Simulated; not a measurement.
# Be4Li4P4, r2SCAN: a self-consistent calculation at fixed positions

Program: an electronic-structure code (development build), plane waves with its own PAW datasets. The cell is strained, with displaced atoms. It was generated, and needn't be a real material.

## Input

Lengths are in Å, energies in eV and positions fractional. Keys for the starting density, mixing and convergence are left out.

```yaml
crystal:
  lattice:
    - [7.06266, 0.009852, -0.018441]
    - [0.004926, 3.512282, -0.010709]
    - [-0.015377, -0.017859, 5.906827]
  atoms:
    - { symbol: Be, position: [0.000124, 0.996347, 0.996153] }
    - { symbol: Be, position: [0.498289, 0.002215, 0.999129] }
    - { symbol: Be, position: [0.255206, 0.486485, 0.001366] }
    - { symbol: Be, position: [0.75019, 0.504022, 0.998515] }
    - { symbol: Li, position: [0.246989, 0.997551, 0.65877] }
    - { symbol: Li, position: [0.75174, 0.010412, 0.660067] }
    - { symbol: Li, position: [0.996104, 0.502641, 0.345046] }
    - { symbol: Li, position: [0.499531, 0.504075, 0.34055] }
    - { symbol: P, position: [0.247753, 0.001629, 0.220777] }
    - { symbol: P, position: [0.754068, 0.004355, 0.220595] }
    - { symbol: P, position: [0.99184, 0.502016, 0.77487] }
    - { symbol: P, position: [0.496696, 0.503013, 0.777674] }
kpoints:
  mp_grid: { grid: [3, 5, 3], shift: [0.5, 0.5, 0.5] }
magnetization:
  spin_polarized: false
scf:
  occupations: { method: fermi_dirac, width: 0.0101 }
  lower_state_search: "off"
hamiltonian:
  pseudopotentials: { kind: paw }
  xc: r2scan
basis:
  ecutwfc: 500
```

## Result

- Free energy: -4238.3482 eV per cell, -353.1957 eV per atom (its zero depends on the PAW datasets)
- Energy extrapolated to zero smearing: -4238.3482 eV per cell
- Valence electrons: 40
- k-points at the start of the run: 23
- Spin: not polarised

Electrons near each atom are the smooth valence density's integral over a sphere (radii in Å: Be 1.31, Li 1.40, P 1.39). The spheres may overlap, only waves up to 11 Å⁻¹ are summed, and the values aren't ionic charges.

| Atom | Electrons |
|---|---|
| Be 1 | 2.39 |
| Be 2 | 2.37 |
| Be 3 | 2.37 |
| Be 4 | 2.40 |
| Li 5 | 2.88 |
| Li 6 | 2.91 |
| Li 7 | 2.90 |
| Li 8 | 2.87 |
| P 9 | 4.88 |
| P 10 | 4.87 |
| P 11 | 4.88 |
| P 12 | 4.89 |

Long-wave Fourier components of the smooth valence density, as the integral over the cell of the density times exp(-iG·r), in electrons:

| h k l | d, Å | Re | Im |
|---|---|---|---|
| 1 0 0 | 7.063 | 0.20 | 0.18 |
| 0 0 1 | 5.907 | 3.05 | 0.11 |
| 1 0 -1 | 4.543 | -0.08 | -0.01 |
| 1 0 1 | 4.519 | -0.26 | -0.01 |
| 2 0 0 | 3.531 | -0.01 | 0.60 |
| 0 1 0 | 3.512 | 0.00 | -0.08 |
| 1 1 0 | 3.148 | 0.28 | -0.13 |
| 1 -1 0 | 3.141 | 0.04 | -0.12 |
| 2 0 -1 | 3.038 | 0.01 | -1.29 |
| 0 1 -1 | 3.027 | 0.11 | 1.26 |
| 2 0 1 | 3.024 | -0.24 | 1.36 |
| 0 1 1 | 3.011 | 0.14 | -1.22 |
| 0 0 2 | 2.953 | -7.55 | -0.06 |
| 1 1 -1 | 2.787 | -0.06 | -0.03 |

This state isn't known to be the ground state.
